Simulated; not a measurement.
# Ag4Cd4, revPBE: a self-consistent calculation at fixed positions

Program: an electronic-structure code (development build), plane waves with its own PAW datasets. The cell is a known structure type with other elements put in, at an estimated volume, with no exact symmetry. It was generated, and needn't be a real material.

## Input

Lengths are in Å, energies in eV and positions fractional. Keys for the starting density, mixing and convergence are left out.

```yaml
crystal:
  lattice:
    - [6.57368481, 3.2689787, -0.05043627]
    - [-0.05944803, 6.65685444, -0.00719165]
    - [-0.02341973, -0.00359583, 3.31492043]
  atoms:
    - { symbol: Ag, position: [0.987614, 0.010779, 0.993045] }
    - { symbol: Ag, position: [0.985877, 0.503946, 0.999891] }
    - { symbol: Ag, position: [0.506871, 0.260265, 0.988336] }
    - { symbol: Ag, position: [0.49992, 0.750837, 0.00731] }
    - { symbol: Cd, position: [0.249514, 0.128091, 0.498831] }
    - { symbol: Cd, position: [0.249891, 0.623537, 0.515053] }
    - { symbol: Cd, position: [0.749257, 0.374944, 0.499987] }
    - { symbol: Cd, position: [0.759022, 0.859583, 0.49603] }
kpoints:
  mp_grid: { grid: [3, 3, 5], shift: [0.5, 0.5, 0.5] }
magnetization:
  spin_polarized: false
scf:
  occupations: { method: fermi_dirac, width: 0.0453 }
  lower_state_search: "off"
hamiltonian:
  pseudopotentials: { kind: paw }
  xc: revpbe
basis:
  ecutwfc: 420
```

## Result

- Free energy: -63426.2430 eV per cell, -7928.2804 eV per atom (its zero depends on the PAW datasets)
- Energy extrapolated to zero smearing: -63426.2383 eV per cell
- Valence electrons: 156
- k-points at the start of the run: 23
- Spin: not polarised

Electrons near each atom are the smooth valence density's integral over a sphere (radii in Å: Ag 1.40, Cd 1.40). The spheres may overlap, only waves up to 11 Å⁻¹ are summed, and the values aren't ionic charges.

| Atom | Electrons |
|---|---|
| Ag 1 | 18.11 |
| Ag 2 | 18.14 |
| Ag 3 | 18.11 |
| Ag 4 | 18.11 |
| Cd 5 | 18.77 |
| Cd 6 | 18.79 |
| Cd 7 | 18.87 |
| Cd 8 | 18.83 |

Long-wave Fourier components of the smooth valence density, as its integral over the cell times exp(-iG·r), in electrons:

| h k l | d, Å | Re | Im |
|---|---|---|---|
| 1 0 0 | 6.602 | 0.91 | 3.59 |
| 0 1 0 | 5.987 | -2.67 | 0.10 |
| 1 1 0 | 5.901 | 1.01 | -1.13 |
| 1 -1 0 | 3.702 | 2.06 | -1.02 |
| 2 1 0 | 3.641 | -2.00 | -0.22 |
| 1 2 0 | 3.328 | -3.34 | -4.52 |
| 0 0 1 | 3.315 | -3.25 | 1.87 |
| 2 0 0 | 3.301 | -3.59 | 4.71 |
| 0 2 0 | 2.994 | -2.90 | -0.81 |
| 1 0 -1 | 2.979 | -2.21 | 2.40 |
| 2 2 0 | 2.951 | 1.56 | 4.67 |
| 1 0 1 | 2.946 | 0.63 | 2.77 |
| 0 1 1 | 2.905 | 1.22 | -1.72 |
| 1 1 -1 | 2.900 | 4.08 | -2.43 |

This state isn't known to be the ground state.
